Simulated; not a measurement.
# Na2, PBE: a self-consistent calculation at fixed positions

Program: an electronic-structure code (development build), plane waves with its own PAW datasets. The system is an isolated atom, molecule or cluster in a periodic box.

## Input

Lengths are in Å, energies in eV and positions fractional. Keys for the starting density, mixing and convergence are left out.

```yaml
crystal:
  lattice:
    - [9.845799, 0.0, 0.0]
    - [0.0, 7.668793, 0.0]
    - [0.0, 0.0, 7.824364]
  atoms:
    - { symbol: Na, position: [0.238335, 0.306761, 0.84026] }
    - { symbol: Na, position: [0.652813, 0.574561, 0.776838] }
kpoints:
  mp_grid: { grid: [1, 1, 1], shift: [0.0, 0.0, 0.0] }
magnetization:
  spin_polarized: false
scf:
  occupations: { method: fermi_dirac }
  lower_state_search: "off"
hamiltonian:
  pseudopotentials: { kind: paw }
  xc: pbe
basis:
  ecutwfc: 420
```

## Result

- Free energy: -2971.5169 eV per cell, -1485.7584 eV per atom (its zero depends on the PAW datasets)
- Energy extrapolated to zero smearing: -2971.5132 eV per cell
- Valence electrons: 18
- k-points at the start of the run: 1
- Spin: not polarised

Electrons near each atom are the smooth valence density's integral over a sphere (radii in Å: Na 1.40). The spheres may overlap, only waves up to 11 Å⁻¹ are summed, and the values aren't ionic charges.

| Atom | Electrons |
|---|---|
| Na 1 | 8.12 |
| Na 2 | 8.12 |

Long-wave Fourier components of the smooth valence density, as its integral over the cell times exp(-iG·r), in electrons:

| h k l | d, Å | Re | Im |
|---|---|---|---|
| 1 0 0 | 9.846 | -4.37 | -1.56 |
| 0 0 1 | 7.824 | 5.85 | 15.2 |
| 0 1 0 | 7.669 | -10.3 | -4.03 |
| 1 0 1 | 6.126 | -0.19 | -7.23 |
| 1 0 -1 | 6.126 | -0.80 | 0.93 |
| 1 1 0 | 6.050 | -6.36 | -5.52 |
| 1 -1 0 | 6.050 | 14.2 | -0.44 |
| 0 1 1 | 5.477 | 0.06 | -12.5 |
| 0 1 -1 | 5.477 | -5.39 | 5.89 |
| 2 0 0 | 4.923 | -10.0 | -8.19 |
| 1 1 1 | 4.786 | 1.85 | -5.13 |
| 1 1 -1 | 4.786 | -9.26 | 4.92 |
| 1 -1 1 | 4.786 | 5.69 | 13.5 |
| 1 -1 -1 | 4.786 | 3.97 | -11.3 |

This state isn't known to be the ground state.
